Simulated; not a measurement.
# PaNa3F8, r2SCAN: a self-consistent calculation at fixed positions

Program: an electronic-structure code (development build), plane waves with its own PAW datasets. The cell is disordered. It was generated, and needn't be a real material.

## Input

Lengths are in Å, energies in eV and positions fractional. Keys for the starting density, mixing and convergence are left out.

```yaml
crystal:
  lattice:
    - [6.012263, -0.178493, 0.663921]
    - [-0.166481, 6.165888, -0.452869]
    - [1.464689, -0.728072, 4.902806]
  atoms:
    - { symbol: Pa, position: [0.95889, 0.11039, 0.211873] }
    - { symbol: Na, position: [0.773369, 0.776661, 0.677698] }
    - { symbol: Na, position: [0.311386, 0.925363, 0.521574] }
    - { symbol: F, position: [0.416017, 0.167374, 0.894376] }
    - { symbol: F, position: [0.102834, 0.711127, 0.208433] }
    - { symbol: F, position: [0.633957, 0.324521, 0.702203] }
    - { symbol: F, position: [0.392535, 0.933969, 0.028127] }
    - { symbol: F, position: [0.21448, 0.474157, 0.389136] }
    - { symbol: F, position: [0.341308, 0.668846, 0.88324] }
    - { symbol: F, position: [0.296363, 0.405884, 0.650403] }
    - { symbol: F, position: [0.950192, 0.428424, 0.653928] }
    - { symbol: Na, position: [0.644916, 0.510093, 0.162332] }
kpoints:
  mp_grid: { grid: [3, 3, 4], shift: [0.0, 0.0, 0.5] }
magnetization:
  spin_polarized: false
scf:
  occupations: { method: fermi_dirac }
  lower_state_search: "off"
hamiltonian:
  pseudopotentials: { kind: paw }
  xc: r2scan
basis:
  ecutwfc: 500
```

## Result

- Free energy: -24585.6190 eV per cell, -2048.8016 eV per atom (its zero depends on the PAW datasets)
- Energy extrapolated to zero smearing: -24585.4142 eV per cell
- Valence electrons: 96
- k-points at the start of the run: 18
- Spin: not polarised

Electrons near each atom are the smooth valence density's integral over a sphere (radii in Å: Pa 1.40, Na 1.40, F 0.96). The spheres may overlap, only waves up to 11 Å⁻¹ are summed, and the values aren't ionic charges.

| Atom | Electrons |
|---|---|
| Pa 1 | 9.47 |
| Na 2 | 8.31 |
| Na 3 | 8.25 |
| F 4 | 6.69 |
| F 5 | 6.69 |
| F 6 | 6.66 |
| F 7 | 6.71 |
| F 8 | 6.67 |
| F 9 | 6.64 |
| F 10 | 6.60 |
| F 11 | 6.69 |
| Na 12 | 8.20 |

Long-wave Fourier components of the smooth valence density, as its integral over the cell times exp(-iG·r), in electrons:

| h k l | d, Å | Re | Im |
|---|---|---|---|
| 0 1 0 | 6.035 | -8.85 | 1.61 |
| 1 0 0 | 5.571 | -5.48 | -13.7 |
| 0 0 1 | 4.654 | -1.61 | 7.10 |
| 1 0 1 | 4.535 | -13.9 | -12.2 |
| 1 1 0 | 4.141 | 1.98 | -2.06 |
| 0 1 -1 | 4.127 | 2.65 | 6.65 |
| 1 -1 0 | 4.048 | -6.59 | -5.53 |
| 1 -1 1 | 3.999 | 1.21 | -7.39 |
| 0 1 1 | 3.361 | 11.6 | -0.88 |
| 1 1 1 | 3.340 | 2.73 | -17.9 |
| 1 0 -1 | 3.041 | -6.82 | 11.7 |
| 0 2 0 | 3.018 | 5.92 | 9.64 |
| 2 0 1 | 2.942 | -3.54 | -5.12 |
| 1 1 -1 | 2.895 | 10.3 | 7.40 |

This state isn't known to be the ground state.
